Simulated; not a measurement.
# V2Cl2O2, r2SCANh: a self-consistent calculation at fixed positions

Program: an electronic-structure code (development build), plane waves with its own PAW datasets. The cell is strained, with displaced atoms. It was generated, and needn't be a real material.

## Input

Lengths are in Å, energies in eV and positions fractional. Keys for the starting density, mixing and convergence are left out.

```yaml
crystal:
  lattice:
    - [3.823386, -0.113963, -0.019803]
    - [-0.099491, 3.354203, -0.095268]
    - [-0.041439, -0.228355, 7.970195]
  atoms:
    - { symbol: V, position: [0.999274, 0.499664, 0.108505], spin: 2.0 }
    - { symbol: V, position: [0.502207, 0.997917, 0.88715], spin: 2.0 }
    - { symbol: Cl, position: [0.009998, 0.998702, 0.332285], spin: 0.0 }
    - { symbol: Cl, position: [0.499407, 0.50051, 0.674864], spin: 0.0 }
    - { symbol: O, position: [0.001363, 0.992954, 0.951933], spin: 0.0 }
    - { symbol: O, position: [0.499781, 0.500107, 0.043933], spin: 0.0 }
kpoints:
  mp_grid: { grid: [3, 3, 1], shift: [0, 0, 0] }
magnetization:
  spin_polarized: true
scf:
  occupations: { method: gaussian, width: 0.0136 }
hamiltonian:
  pseudopotentials: { kind: paw }
  xc: r2scanh
basis:
  ecutwfc: 500
```

## Result

The hybrid ran on the mesh above. Its free energy and density were then corrected to a 5×5×3 mesh, by adding the change that an r2SCAN run showed between the two meshes.

- Free energy: -9144.8334 eV per cell, -1524.1389 eV per atom (its zero depends on the PAW datasets)
- Valence electrons: 52
- k-points at the start of the run: 5
- Spin: collinear
- Total spin moment of the cell: about 4.0 μB

Electrons near each atom are the smooth valence density's integral over a sphere (radii in Å: V 1.40, Cl 1.28, O 0.95). The spheres may overlap, only waves up to 11 Å⁻¹ are summed, and the values aren't ionic charges. The spin moments are the program's own, from other spheres that don't overlap.

| Atom | Electrons | Spin moment, μB |
|---|---|---|
| V 1 | 12.38 | 1.55 |
| V 2 | 12.47 | 1.55 |
| Cl 3 | 6.25 | -0.01 |
| Cl 4 | 6.29 | 0.00 |
| O 5 | 5.81 | 0.01 |
| O 6 | 5.81 | 0.01 |

Long-wave Fourier components of the smooth valence density, as its integral over the cell times exp(-iG·r), in electrons:

| h k l | d, Å | Re | Im |
|---|---|---|---|
| 0 0 1 | 7.960 | 23.3 | 0.52 |
| 0 0 2 | 3.980 | 6.85 | 0.58 |
| 1 0 0 | 3.818 | -0.02 | -0.17 |
| 1 0 -1 | 3.460 | 0.21 | 16.3 |
| 1 0 1 | 3.425 | -0.30 | -15.7 |
| 0 1 0 | 3.346 | 0.00 | 0.39 |
| 0 1 -1 | 3.150 | -0.20 | -6.54 |
| 0 1 1 | 3.023 | -0.44 | 7.02 |
| 1 0 -2 | 2.773 | 0.44 | 5.69 |
| 1 0 2 | 2.738 | 0.62 | -5.51 |
| 0 0 3 | 2.653 | 3.68 | -0.49 |
| 0 1 -2 | 2.637 | -0.09 | -23.7 |
| 1 -1 0 | 2.594 | -1.08 | -0.20 |
| 1 -1 1 | 2.493 | -6.03 | 0.03 |

This state isn't known to be the ground state. A hybrid can settle in a wrong state on a partly filled d or f shell, so these values are doubtful.
